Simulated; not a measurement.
# SLu, Hartree-Fock: a self-consistent calculation at fixed positions

Program: an electronic-structure code (development build), plane waves with its own PAW datasets. The cell matches entry 1539769 of the Crystallography Open Database, at 1.000 times its volume per atom.

## Input

Lengths are in Å, energies in eV and positions fractional. Keys for the starting density, mixing and convergence are left out.

```yaml
crystal:
  lattice:
    - [0.0, 2.677666, 2.677666]
    - [2.677666, 0.0, 2.677666]
    - [2.677666, 2.677666, 0.0]
  atoms:
    - { symbol: S, position: [0.5, 0.5, 0.5] }
    - { symbol: Lu, position: [0.0, 0.0, 0.0] }
kpoints:
  mp_grid: { grid: [4, 4, 4], shift: [0, 0, 0] }
magnetization:
  spin_polarized: false
scf:
  occupations: { method: gaussian, width: 0.0281 }
hamiltonian:
  pseudopotentials: { kind: paw }
  xc: hf
basis:
  ecutwfc: 420
```

## Result

The hybrid ran on the mesh above. Its free energy and density were then corrected to a 6×6×6 mesh, by adding the change that a PBE run showed between the two meshes.

- Free energy: -15499.7398 eV per cell, -7749.8699 eV per atom (its zero depends on the PAW datasets)
- Valence electrons: 31
- k-points at the start of the run: 8
- Spin: not polarised

Electrons near each atom are the smooth valence density's integral over a sphere (radii in Å: S 1.32, Lu 1.40). The spheres may overlap, only waves up to 11 Å⁻¹ are summed, and the values aren't ionic charges.

| Atom | Electrons |
|---|---|
| S 1 | 5.72 |
| Lu 2 | 22.89 |

Long-wave Fourier components of the smooth valence density, as its integral over the cell times exp(-iG·r), in electrons:

| h k l | d, Å | Re | Im |
|---|---|---|---|
| 0 0 1 | 3.092 | 14.6 | 0.00 |
| 0 1 0 | 3.092 | 14.6 | 0.00 |
| 1 0 0 | 3.092 | 14.6 | 0.00 |
| 1 1 1 | 3.092 | 14.6 | 0.00 |
| 0 1 1 | 2.678 | 18.1 | 0.00 |
| 1 0 1 | 2.678 | 18.1 | 0.00 |
| 1 1 0 | 2.678 | 18.1 | 0.00 |
| 0 1 -1 | 1.893 | 12.4 | 0.00 |
| 1 0 -1 | 1.893 | 12.4 | 0.00 |
| 1 1 2 | 1.893 | 12.4 | 0.00 |
| 1 2 1 | 1.893 | 12.4 | 0.00 |
| 1 -1 0 | 1.893 | 12.4 | 0.00 |
| 2 1 1 | 1.893 | 12.4 | 0.00 |
| 0 1 2 | 1.615 | 9.61 | 0.00 |

This state isn't known to be the ground state.
